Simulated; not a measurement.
# S2Er2, LDA: a self-consistent calculation at fixed positions

Program: an electronic-structure code (development build), plane waves with its own PAW datasets. The cell is a known structure type with other elements put in, at an estimated volume. It was generated, and needn't be a real material.

## Input

Lengths are in Å, energies in eV and positions fractional. Keys for the starting density, mixing and convergence are left out.

```yaml
crystal:
  lattice:
    - [2.730485, 2.730485, 5.46097]
    - [5.46097, 2.730485, 2.730485]
    - [2.730485, 5.46097, 2.730485]
  atoms:
    - { symbol: S, position: [0.25, 0.25, 0.25] }
    - { symbol: S, position: [0.75, 0.75, 0.75] }
    - { symbol: Er, position: [0.0, 0.0, 0.0] }
    - { symbol: Er, position: [0.5, 0.5, 0.5] }
kpoints:
  mp_grid: { grid: [6, 6, 6], shift: [0.5, 0.5, 0.5] }
magnetization:
  spin_polarized: true
  magnetic_field: 2.85
scf:
  occupations: { method: fermi_dirac }
hamiltonian:
  pseudopotentials: { kind: paw }
  xc: lda
basis:
  ecutwfc: 420
```

## Result

- Free energy: -25473.6955 eV per cell, -6368.4239 eV per atom (its zero depends on the PAW datasets)
- Energy extrapolated to zero smearing: -25473.3197 eV per cell
- Valence electrons: 56
- k-points at the start of the run: 28
- Spin: collinear
- Total spin moment of the cell: about 4.5 μB

Electrons near each atom are the smooth valence density's integral over a sphere (radii in Å: S 1.32, Er 1.40). The spheres may overlap, only waves up to 11 Å⁻¹ are summed, and the values aren't ionic charges. The spin moments are the program's own, from other spheres that don't overlap.

| Atom | Electrons | Spin moment, μB |
|---|---|---|
| S 1 | 5.50 | -0.01 |
| S 2 | 5.50 | -0.01 |
| Er 3 | 20.13 | 2.31 |
| Er 4 | 20.13 | 2.31 |

Long-wave Fourier components of the smooth valence density, as its integral over the cell times exp(-iG·r), in electrons:

| h k l | d, Å | Re | Im |
|---|---|---|---|
| 0 1 1 | 3.153 | 24.3 | 0.00 |
| 1 0 1 | 3.153 | 24.3 | 0.00 |
| 1 1 0 | 3.153 | 24.3 | 0.00 |
| 2 2 2 | 3.153 | 24.3 | 0.00 |
| 2 1 1 | 2.731 | 31.7 | 0.00 |
| 1 2 1 | 2.731 | 31.7 | 0.00 |
| 1 1 2 | 2.731 | 31.7 | 0.00 |
| 3 2 3 | 1.931 | 21.0 | 0.00 |
| 3 3 2 | 1.931 | 21.0 | 0.00 |
| 1 0 -1 | 1.931 | 21.0 | 0.00 |
| 1 -1 0 | 1.931 | 21.0 | 0.00 |
| 0 1 -1 | 1.931 | 21.0 | 0.00 |
| 2 3 3 | 1.931 | 21.0 | 0.00 |
| 3 2 1 | 1.647 | 15.4 | 0.00 |

This state isn't known to be the ground state. An open f shell has many self-consistent states, and a run often ends in a higher one.
